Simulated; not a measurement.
# C2H6, PBE: a self-consistent calculation at fixed positions

Program: an electronic-structure code (development build), plane waves with its own PAW datasets. The system is an isolated atom, molecule or cluster in a periodic box.

## Input

Lengths are in Å, energies in eV and positions fractional. Keys for the starting density, mixing and convergence are left out.

```yaml
crystal:
  lattice:
    - [11.00515, 0.0, 0.0]
    - [0.0, 10.905622, 0.0]
    - [0.0, 0.0, 11.581289]
  atoms:
    - { symbol: C, position: [0.481309139, 0.479758219, 0.436322824], spin: 0.5 }
    - { symbol: C, position: [0.525548359, 0.492281886, 0.555999079], spin: 0.5 }
    - { symbol: H, position: [0.41275888, 0.41772599, 0.42653248], spin: 0.0 }
    - { symbol: H, position: [0.460517255, 0.559970125, 0.399790934], spin: 0.0 }
    - { symbol: H, position: [0.564156529, 0.444194013, 0.384030208], spin: 0.0 }
    - { symbol: H, position: [0.443733025, 0.493402907, 0.615969792], spin: 0.0 }
    - { symbol: H, position: [0.58724112, 0.420068134, 0.584826136], spin: 0.0 }
    - { symbol: H, position: [0.564112589, 0.58227401, 0.570520566], spin: 0.0 }
kpoints:
  mp_grid: { grid: [1, 1, 1], shift: [0.0, 0.0, 0.0] }
magnetization:
  spin_polarized: true
scf:
  occupations: { method: fermi_dirac }
hamiltonian:
  pseudopotentials: { kind: paw }
  xc: pbe
basis:
  ecutwfc: 420
total_charge: 1
```

## Result

- Free energy: -588.8762 eV per cell, -73.6095 eV per atom (its zero depends on the PAW datasets)
- Energy extrapolated to zero smearing: -588.8501 eV per cell
- Valence electrons: 13
- k-points at the start of the run: 1
- Spin: collinear
- Total spin moment of the cell: about 1.0 μB

Electrons near each atom are the smooth valence density's integral over a sphere (radii in Å: C 1.06, H 0.66). The spheres may overlap, only waves up to 11 Å⁻¹ are summed, and the values aren't ionic charges. The spin moments are the program's own, from other spheres that don't overlap.

| Atom | Electrons | Spin moment, μB |
|---|---|---|
| C 1 | 4.73 | 0.04 |
| C 2 | 4.58 | 0.05 |
| H 3 | 0.93 | 0.03 |
| H 4 | 0.98 | 0.01 |
| H 5 | 0.68 | 0.13 |
| H 6 | 0.70 | 0.13 |
| H 7 | 0.83 | 0.03 |
| H 8 | 0.86 | 0.01 |

Long-wave Fourier components of the smooth valence density, as its integral over the cell times exp(-iG·r), in electrons:

| h k l | d, Å | Re | Im |
|---|---|---|---|
| 0 0 1 | 11.581 | -11.2 | -0.26 |
| 1 0 0 | 11.005 | -12.1 | 0.32 |
| 0 1 0 | 10.906 | -12.1 | -1.05 |
| 1 0 1 | 7.978 | 9.75 | -0.02 |
| 1 0 -1 | 7.978 | 11.1 | -0.56 |
| 0 1 1 | 7.940 | 10.2 | 1.13 |
| 0 1 -1 | 7.940 | 10.7 | 0.67 |
| 1 1 0 | 7.746 | 11.2 | 0.65 |
| 1 -1 0 | 7.746 | 11.3 | -1.20 |
| 1 1 1 | 6.439 | -8.86 | -0.74 |
| 1 1 -1 | 6.439 | -10.5 | -0.34 |
| 1 -1 1 | 6.439 | -9.41 | 0.76 |
| 1 -1 -1 | 6.439 | -10.2 | 1.33 |
| 0 0 2 | 5.791 | 6.86 | 0.34 |

This state isn't known to be the ground state.
